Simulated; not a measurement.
# Bi2Au2S2, PBE: a self-consistent calculation at fixed positions

Program: an electronic-structure code (development build), plane waves with its own PAW datasets. The cell is a known structure type with other elements put in, then strained and with its atoms displaced. It was generated, and needn't be a real material.

## Input

Lengths are in Å, energies in eV and positions fractional. Keys for the starting density, mixing and convergence are left out.

```yaml
crystal:
  lattice:
    - [3.105249, 4.006212, -0.029063]
    - [2.995002, -3.917677, -0.009245]
    - [0.039621, 0.016461, -6.554941]
  atoms:
    - { symbol: Bi, position: [0.382897, 0.620906, 0.748974] }
    - { symbol: Bi, position: [0.634179, 0.372313, 0.255508] }
    - { symbol: Au, position: [0.996822, 0.01309, 0.001791] }
    - { symbol: Au, position: [0.998395, 0.007514, 0.499399] }
    - { symbol: S, position: [0.785966, 0.192214, 0.737368] }
    - { symbol: S, position: [0.188863, 0.811156, 0.247865] }
kpoints:
  mp_grid: { grid: [4, 4, 3], shift: [0.0, 0.0, 0.0] }
magnetization:
  spin_polarized: false
scf:
  occupations: { method: fermi_dirac }
  lower_state_search: "off"
hamiltonian:
  pseudopotentials: { kind: paw }
  xc: pbe
basis:
  ecutwfc: 420
```

## Result

- Free energy: -52895.2024 eV per cell, -8815.8671 eV per atom (its zero depends on the PAW datasets)
- Energy extrapolated to zero smearing: -52895.1575 eV per cell
- Valence electrons: 80
- k-points at the start of the run: 26
- Spin: not polarised

Electrons near each atom are the smooth valence density's integral over a sphere (radii in Å: Bi 1.40, Au 1.40, S 1.32). The spheres may overlap, only waves up to 11 Å⁻¹ are summed, and the values aren't ionic charges.

| Atom | Electrons |
|---|---|
| Bi 1 | 12.57 |
| Bi 2 | 12.58 |
| Au 3 | 17.96 |
| Au 4 | 18.07 |
| S 5 | 5.49 |
| S 6 | 5.52 |

Long-wave Fourier components of the smooth valence density, as its integral over the cell times exp(-iG·r), in electrons:

| h k l | d, Å | Re | Im |
|---|---|---|---|
| 0 0 1 | 6.554 | -0.84 | -0.27 |
| 1 0 0 | 4.900 | 17.9 | 1.53 |
| 0 1 0 | 4.767 | 18.1 | -2.36 |
| 1 -1 0 | 3.961 | 22.6 | 1.75 |
| 1 0 1 | 3.949 | 7.33 | -1.93 |
| 1 0 -1 | 3.901 | -6.83 | 1.13 |
| 0 1 1 | 3.868 | -6.92 | -0.56 |
| 0 1 -1 | 3.843 | 7.25 | 0.59 |
| 1 -1 1 | 3.397 | -21.2 | 1.44 |
| 1 -1 -1 | 3.383 | 21.4 | -0.13 |
| 0 0 2 | 3.277 | 2.26 | -0.27 |
| 1 1 0 | 3.049 | 44.9 | -1.33 |
| 1 1 1 | 2.778 | -0.90 | -0.47 |
| 1 1 -1 | 2.752 | -0.02 | -0.10 |

This state isn't known to be the ground state.
